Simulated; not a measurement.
# Cr4Rb8O16, r2SCAN: a self-consistent calculation at fixed positions

Program: an electronic-structure code (development build), plane waves with its own PAW datasets. The cell is a slab in vacuum. It was generated, and needn't be a real material.

## Input

Lengths are in Å, energies in eV and positions fractional. Keys for the starting density, mixing and convergence are left out.

```yaml
crystal:
  lattice:
    - [6.395941, 0.0, 0.0]
    - [-0.314854, -7.757934, 0.0]
    - [0.0, 0.0, 21.158192]
  atoms:
    - { symbol: Cr, position: [0.113629, 0.825642, 0.035462] }
    - { symbol: Cr, position: [0.596173, 0.202773, 0.312332] }
    - { symbol: Cr, position: [0.603089, 0.3829, 0.112376] }
    - { symbol: Cr, position: [0.096396, 0.771801, 0.394602] }
    - { symbol: Rb, position: [0.609373, 0.927103, 0.126986] }
    - { symbol: Rb, position: [0.078997, 0.298708, 0.40229] }
    - { symbol: Rb, position: [0.115945, 0.284548, 0.024177] }
    - { symbol: Rb, position: [0.593684, 0.666878, 0.296491] }
    - { symbol: Rb, position: [0.101022, 0.062966, 0.217306] }
    - { symbol: Rb, position: [0.582078, 0.450486, 0.495199] }
    - { symbol: Rb, position: [0.108236, 0.524686, 0.208652] }
    - { symbol: Rb, position: [0.586722, 0.894384, 0.482086] }
    - { symbol: O, position: [0.108817, 0.78919, 0.118548] }
    - { symbol: O, position: [0.596103, 0.160815, 0.398436] }
    - { symbol: O, position: [0.608456, 0.428167, 0.03017] }
    - { symbol: O, position: [0.109209, 0.799319, 0.30332] }
    - { symbol: O, position: [0.596115, 0.003827, 0.260911] }
    - { symbol: O, position: [0.080221, 0.374021, 0.530906] }
    - { symbol: O, position: [0.606337, 0.584387, 0.162545] }
    - { symbol: O, position: [0.08798, 0.977948, 0.439944] }
    - { symbol: O, position: [0.34336, 0.950904, 0.015673] }
    - { symbol: O, position: [0.832212, 0.323112, 0.291207] }
    - { symbol: O, position: [0.832382, 0.262845, 0.133237] }
    - { symbol: O, position: [0.32508, 0.639734, 0.408362] }
    - { symbol: O, position: [0.37849, 0.26122, 0.133683] }
    - { symbol: O, position: [0.857778, 0.643652, 0.409039] }
    - { symbol: O, position: [0.878618, 0.952492, 0.018521] }
    - { symbol: O, position: [0.370502, 0.32053, 0.292314] }
kpoints:
  mp_grid: { grid: [3, 3, 1], shift: [0.0, 0.0, 0.0] }
magnetization:
  spin_polarized: false
scf:
  occupations: { method: fermi_dirac }
  lower_state_search: "off"
hamiltonian:
  pseudopotentials: { kind: paw }
  xc: r2scan
basis:
  ecutwfc: 500
```

## Result

- Free energy: -48851.8831 eV per cell, -1744.7101 eV per atom (its zero depends on the PAW datasets)
- Energy extrapolated to zero smearing: -48851.6705 eV per cell
- Valence electrons: 224
- k-points at the start of the run: 5
- Spin: not polarised

Electrons near each atom are the smooth valence density's integral over a sphere (radii in Å: Cr 1.40, Rb 1.40, O 0.95). The spheres may overlap, only waves up to 11 Å⁻¹ are summed, and the values aren't ionic charges.

| Atom | Electrons |
|---|---|
| Cr 1 | 14.16 |
| Cr 2 | 14.46 |
| Cr 3 | 14.73 |
| Cr 4 | 14.17 |
| Rb 5 | 7.48 |
| Rb 6 | 7.49 |
| Rb 7 | 7.45 |
| Rb 8 | 7.47 |
| Rb 9 | 7.47 |
| Rb 10 | 7.45 |
| Rb 11 | 7.46 |
| Rb 12 | 7.45 |
| O 13 | 5.55 |
| O 14 | 5.54 |
| O 15 | 5.52 |
| O 16 | 5.47 |
| O 17 | 5.50 |
| O 18 | 5.30 |
| O 19 | 5.51 |
| O 20 | 5.49 |
| O 21 | 5.51 |
| O 22 | 5.54 |
| O 23 | 5.55 |
| O 24 | 5.53 |
| O 25 | 5.59 |
| O 26 | 5.54 |
| O 27 | 5.47 |
| O 28 | 5.55 |

Long-wave Fourier components of the smooth valence density, as the integral over the cell of the density times exp(-iG·r), in electrons:

| h k l | d, Å | Re | Im |
|---|---|---|---|
| 0 0 1 | 21.158 | 1.05 | -128 |
| 0 0 2 | 10.579 | 22.2 | 1.04 |
| 0 1 0 | 7.758 | 0.51 | -7.62 |
| 0 1 1 | 7.284 | 0.57 | -3.71 |
| 0 1 -1 | 7.284 | 18.0 | -5.66 |
| 0 0 3 | 7.053 | 12.7 | -48.6 |
| 1 0 0 | 6.391 | -1.30 | -0.78 |
| 0 1 2 | 6.256 | -6.73 | 21.4 |
| 0 1 -2 | 6.256 | 16.5 | 7.13 |
| 1 0 1 | 6.118 | 4.32 | 6.96 |
| 1 0 -1 | 6.118 | -6.19 | -9.31 |
| 1 0 2 | 5.470 | 21.6 | -2.25 |
| 1 0 -2 | 5.470 | 8.75 | -20.5 |
| 0 0 4 | 5.290 | 1.66 | -16.0 |

This state isn't known to be the ground state. Spin polarisation was switched off, and a magnetic state may lie much lower.
